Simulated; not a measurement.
# NdTiF3, a composed functional: a self-consistent calculation at fixed positions

Program: an electronic-structure code (development build), plane waves with its own PAW datasets. The cell is a known structure type with other elements put in, at an estimated volume. It was generated, and needn't be a real material.

## Input

Lengths are in Å, energies in eV and positions fractional. Keys for the starting density, mixing and convergence are left out.

```yaml
crystal:
  lattice:
    - [4.042696, 0.0, 0.0]
    - [0.0, 4.042696, 0.0]
    - [0.0, 0.0, 4.042696]
  atoms:
    - { symbol: Nd, position: [0.0, 0.0, 0.0] }
    - { symbol: Ti, position: [0.5, 0.5, 0.5] }
    - { symbol: F, position: [0.5, 0.5, 0.0] }
    - { symbol: F, position: [0.0, 0.5, 0.5] }
    - { symbol: F, position: [0.5, 0.0, 0.5] }
kpoints:
  mp_grid: { grid: [5, 5, 5], shift: [0.0, 0.0, 0.0] }
magnetization:
  spin_polarized: false
scf:
  occupations: { method: fermi_dirac }
  lower_state_search: standard
hamiltonian:
  pseudopotentials: { kind: paw }
  xc: { exchange: r2scan, correlation: pbe }
basis:
  ecutwfc: 500
```

## Result

- Free energy: -12278.2072 eV per cell, -2455.6414 eV per atom (its zero depends on the PAW datasets)
- Energy extrapolated to zero smearing: -12277.9986 eV per cell
- Valence electrons: 47
- k-points at the start of the run: 63 (the crystal's symmetry wasn't imposed)
- Spin: not polarised

Electrons near each atom are the smooth valence density's integral over a sphere (radii in Å: Nd 1.40, Ti 1.40, F 0.96). The spheres may overlap, only waves up to 11 Å⁻¹ are summed, and the values aren't ionic charges.

| Atom | Electrons |
|---|---|
| Nd 1 | 11.68 |
| Ti 2 | 11.65 |
| F 3 | 6.81 |
| F 4 | 6.81 |
| F 5 | 6.81 |

Long-wave Fourier components of the smooth valence density, as its integral over the cell times exp(-iG·r), in electrons:

| h k l | d, Å | Re | Im |
|---|---|---|---|
| 0 0 1 | 4.043 | -6.06 | 0.00 |
| 0 1 0 | 4.043 | -6.06 | 0.00 |
| 1 0 0 | 4.043 | -6.06 | 0.00 |
| 0 1 1 | 2.859 | 8.13 | 0.00 |
| 0 1 -1 | 2.859 | 8.13 | 0.00 |
| 1 0 1 | 2.859 | 8.13 | 0.00 |
| 1 0 -1 | 2.859 | 8.13 | 0.00 |
| 1 1 0 | 2.859 | 8.13 | 0.00 |
| 1 -1 0 | 2.859 | 8.13 | 0.00 |
| 1 1 1 | 2.334 | 12.6 | 0.00 |
| 1 1 -1 | 2.334 | 12.6 | 0.00 |
| 1 -1 1 | 2.334 | 12.6 | 0.00 |
| 1 -1 -1 | 2.334 | 12.6 | 0.00 |
| 0 0 2 | 2.021 | 20.6 | 0.00 |

This state isn't known to be the ground state.
